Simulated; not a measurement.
# V2N6Ca6, PBE: a self-consistent calculation at fixed positions

Program: an electronic-structure code (development build), plane waves with its own PAW datasets. The cell is strained, with displaced atoms. It was generated, and needn't be a real material.

## Input

Lengths are in Å, energies in eV and positions fractional. Keys for the starting density, mixing and convergence are left out.

```yaml
crystal:
  lattice:
    - [4.501948, 5.207197, -0.02328]
    - [4.096219, -4.873233, 0.017939]
    - [0.003166, 0.020109, -5.051]
  atoms:
    - { symbol: V, position: [0.308117, 0.709851, 0.705153] }
    - { symbol: V, position: [0.704091, 0.308496, 0.271059] }
    - { symbol: "N", position: [0.125703, 0.863795, 0.775642] }
    - { symbol: "N", position: [0.873861, 0.130145, 0.227394] }
    - { symbol: "N", position: [0.188217, 0.446101, 0.757242] }
    - { symbol: "N", position: [0.799489, 0.597233, 0.247897] }
    - { symbol: "N", position: [0.430524, 0.195877, 0.240418] }
    - { symbol: "N", position: [0.569533, 0.824497, 0.700517] }
    - { symbol: Ca, position: [0.087439, 0.865892, 0.257905] }
    - { symbol: Ca, position: [0.90584, 0.153167, 0.717845] }
    - { symbol: Ca, position: [0.587401, 0.859988, 0.262356] }
    - { symbol: Ca, position: [0.409, 0.161686, 0.79558] }
    - { symbol: Ca, position: [0.831269, 0.617471, 0.777048] }
    - { symbol: Ca, position: [0.182662, 0.414951, 0.219212] }
kpoints:
  mp_grid: { grid: [3, 3, 4], shift: [0.0, 0.0, 0.0] }
magnetization:
  spin_polarized: false
scf:
  occupations: { method: tetrahedron }
  lower_state_search: "off"
hamiltonian:
  pseudopotentials: { kind: paw }
  xc: pbe
basis:
  ecutwfc: 420
```

## Result

- Free energy: -19042.8301 eV per cell, -1360.2021 eV per atom (its zero depends on the PAW datasets)
- Valence electrons: 116
- k-points at the start of the run: 19
- Spin: not polarised

Electrons near each atom are the smooth valence density's integral over a sphere (radii in Å: V 1.40, N 1.02, Ca 1.40). The spheres may overlap, only waves up to 11 Å⁻¹ are summed, and the values aren't ionic charges.

| Atom | Electrons |
|---|---|
| V 1 | 13.72 |
| V 2 | 13.32 |
| N 3 | 4.96 |
| N 4 | 4.95 |
| N 5 | 4.90 |
| N 6 | 4.84 |
| N 7 | 4.81 |
| N 8 | 4.86 |
| Ca 9 | 8.64 |
| Ca 10 | 8.59 |
| Ca 11 | 8.74 |
| Ca 12 | 8.65 |
| Ca 13 | 8.64 |
| Ca 14 | 8.63 |

Long-wave Fourier components of the smooth valence density, as its integral over the cell times exp(-iG·r), in electrons:

| h k l | d, Å | Re | Im |
|---|---|---|---|
| 1 0 0 | 6.797 | 1.35 | 0.23 |
| 0 1 0 | 6.286 | 1.42 | 1.57 |
| 0 0 1 | 5.051 | -1.50 | -1.00 |
| 1 -1 0 | 5.028 | -13.5 | 0.07 |
| 1 1 0 | 4.289 | 3.65 | 1.36 |
| 1 0 1 | 4.066 | 18.1 | -1.18 |
| 1 0 -1 | 4.042 | -14.4 | -2.13 |
| 0 1 -1 | 3.946 | 13.4 | -3.96 |
| 0 1 1 | 3.929 | -15.4 | -3.83 |
| 1 -1 1 | 3.578 | -2.32 | -6.58 |
| 1 -1 -1 | 3.549 | 9.54 | -4.01 |
| 2 0 0 | 3.398 | -12.2 | 1.61 |
| 1 1 1 | 3.271 | -1.87 | 2.32 |
| 1 1 -1 | 3.268 | -10.9 | 3.56 |

This state isn't known to be the ground state.
